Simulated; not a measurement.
# Re2B4Si, PBE with spin-orbit coupling: a self-consistent calculation at fixed positions

Program: an electronic-structure code (development build), plane waves with its own PAW datasets. The cell is a crystal's, with a point defect. It was generated, and needn't be a real material.

## Input

Lengths are in Å, energies in eV and positions fractional. Keys for the starting density, mixing and convergence are left out.

```yaml
crystal:
  lattice:
    - [1.565504, 2.730019, 0.066071]
    - [-1.562542, 2.728309, 0.051897]
    - [0.036549, 0.175626, 8.239262]
  atoms:
    - { symbol: Re, position: [0.343471, 0.313703, 0.249807], spin: 2, spin_axis: [0.00443, 0.02131, 0.99976] }
    - { symbol: Re, position: [0.70952, 0.664243, 0.743411], spin: 2, spin_axis: [0.00443, 0.02131, 0.99976] }
    - { symbol: B, position: [0.335746, 0.335689, 0.544338] }
    - { symbol: B, position: [0.666837, 0.681976, 0.046821] }
    - { symbol: B, position: [0.361936, 0.33281, 0.952788] }
    - { symbol: B, position: [0.706391, 0.657809, 0.449908] }
    - { symbol: Si, position: [0.064201, 0.987425, 0.972546] }
kpoints:
  mp_grid: { grid: [7, 7, 3], shift: [0.5, 0.5, 0.0] }
magnetization:
  noncollinear: true
  spin_orbit: true
scf:
  occupations: { method: fermi_dirac }
hamiltonian:
  pseudopotentials: { kind: paw_fr }
  xc: pbe
basis:
  ecutwfc: 420
```

## Result

- Free energy: -23042.1802 eV per cell, -3291.7400 eV per atom (its zero depends on the PAW datasets)
- Energy extrapolated to zero smearing: -23042.1172 eV per cell
- Valence electrons: 46
- k-points at the start of the run: 147
- Spin: spinor wavefunctions, with every site's spin moment under 0.01 μB

Electrons near each atom are the smooth valence density's integral over a sphere (radii in Å: Re 1.40, B 1.15, Si 1.40). The spheres may overlap, only waves up to 11 Å⁻¹ are summed, and the values aren't ionic charges.

| Atom | Electrons |
|---|---|
| Re 1 | 13.56 |
| Re 2 | 13.71 |
| B 3 | 2.84 |
| B 4 | 3.65 |
| B 5 | 3.89 |
| B 6 | 2.84 |
| Si 7 | 5.79 |

Long-wave Fourier components of the smooth valence density, as its integral over the cell times exp(-iG·r), in electrons:

| h k l | d, Å | Re | Im |
|---|---|---|---|
| 0 0 1 | 8.233 | 2.78 | 0.48 |
| 0 0 2 | 4.117 | -12.8 | -0.05 |
| 0 0 3 | 2.744 | 1.89 | 0.46 |
| 1 1 0 | 2.727 | -10.8 | 0.89 |
| 1 0 0 | 2.714 | -7.33 | 0.82 |
| 0 1 0 | 2.712 | -7.99 | -0.34 |
| 1 1 1 | 2.623 | 10.8 | -0.81 |
| 1 0 1 | 2.600 | -11.1 | 1.47 |
| 0 1 1 | 2.587 | -10.2 | -0.87 |
| 0 1 -1 | 2.566 | 11.9 | 0.63 |
| 1 1 -1 | 2.556 | -8.49 | 0.75 |
| 1 0 -1 | 2.556 | 11.2 | -2.63 |
| 1 1 2 | 2.320 | 5.82 | -0.18 |
| 1 0 2 | 2.297 | 4.14 | -0.64 |

This state isn't known to be the ground state.
